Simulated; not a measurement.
# Os3Tb3S9, PBE: a self-consistent calculation at fixed positions

Program: an electronic-structure code (development build), plane waves with its own PAW datasets. The cell is a known structure type with other elements put in, then strained and with its atoms displaced. It was generated, and needn't be a real material.

## Input

Lengths are in Å, energies in eV and positions fractional. Keys for the starting density, mixing and convergence are left out.

```yaml
crystal:
  lattice:
    - [6.543681, -0.030022, -0.047402]
    - [-0.030022, 6.979667, -0.179896]
    - [-0.047402, -0.179896, 6.597074]
  atoms:
    - { symbol: Os, position: [0.992753, 0.502261, 0.5] }
    - { symbol: Os, position: [0.486886, 2.9e-05, 0.506318] }
    - { symbol: Os, position: [0.495992, 0.501992, 0.000223] }
    - { symbol: Tb, position: [0.491678, 0.002126, 0.99909] }
    - { symbol: Tb, position: [0.002368, 0.500948, 0.999496] }
    - { symbol: Tb, position: [0.997589, 0.004433, 0.50052] }
    - { symbol: S, position: [0.998643, 0.999513, 0.999779] }
    - { symbol: S, position: [0.287736, 0.297265, 0.301323] }
    - { symbol: S, position: [0.706405, 0.294546, 0.288048] }
    - { symbol: S, position: [0.703382, 0.714057, 0.28817] }
    - { symbol: S, position: [0.281931, 0.708759, 0.297578] }
    - { symbol: S, position: [0.289849, 0.705299, 0.70891] }
    - { symbol: S, position: [0.703729, 0.712865, 0.708601] }
    - { symbol: S, position: [0.705054, 0.303803, 0.713852] }
    - { symbol: S, position: [0.298113, 0.295164, 0.717308] }
kpoints:
  mp_grid: { grid: [3, 3, 3], shift: [0.0, 0.5, 0.0] }
magnetization:
  spin_polarized: false
scf:
  occupations: { method: fermi_dirac }
  lower_state_search: "off"
hamiltonian:
  pseudopotentials: { kind: paw }
  xc: pbe
basis:
  ecutwfc: 420
```

## Result

- Free energy: -72089.9057 eV per cell, -4805.9937 eV per atom (its zero depends on the PAW datasets)
- Energy extrapolated to zero smearing: -72088.5033 eV per cell
- Valence electrons: 159
- k-points at the start of the run: 14
- Spin: not polarised

Electrons near each atom are the smooth valence density's integral over a sphere (radii in Å: Os 1.40, Tb 1.40, S 1.32). The spheres may overlap, only waves up to 11 Å⁻¹ are summed, and the values aren't ionic charges.

| Atom | Electrons |
|---|---|
| Os 1 | 14.41 |
| Os 2 | 14.41 |
| Os 3 | 14.44 |
| Tb 4 | 16.73 |
| Tb 5 | 16.76 |
| Tb 6 | 16.73 |
| S 7 | 5.07 |
| S 8 | 5.16 |
| S 9 | 5.17 |
| S 10 | 5.20 |
| S 11 | 5.21 |
| S 12 | 5.19 |
| S 13 | 5.16 |
| S 14 | 5.21 |
| S 15 | 5.23 |

Long-wave Fourier components of the smooth valence density, as its integral over the cell times exp(-iG·r), in electrons:

| h k l | d, Å | Re | Im |
|---|---|---|---|
| 0 1 0 | 6.972 | -3.25 | 0.07 |
| 0 0 1 | 6.590 | -2.40 | 0.93 |
| 1 0 0 | 6.543 | -2.73 | -1.87 |
| 0 1 -1 | 4.921 | -21.1 | -0.29 |
| 1 -1 0 | 4.794 | -20.6 | -1.47 |
| 1 1 0 | 4.749 | -20.6 | -1.29 |
| 1 0 -1 | 4.678 | -20.8 | 0.45 |
| 0 1 1 | 4.667 | -20.5 | 0.26 |
| 1 0 1 | 4.609 | -20.4 | -1.51 |
| 1 1 -1 | 3.941 | -4.45 | 1.74 |
| 1 -1 1 | 3.925 | -4.07 | 0.26 |
| 1 -1 -1 | 3.830 | -4.73 | 0.74 |
| 1 1 1 | 3.770 | -4.34 | 0.77 |
| 0 2 0 | 3.486 | 51.1 | -0.63 |

This state isn't known to be the ground state.
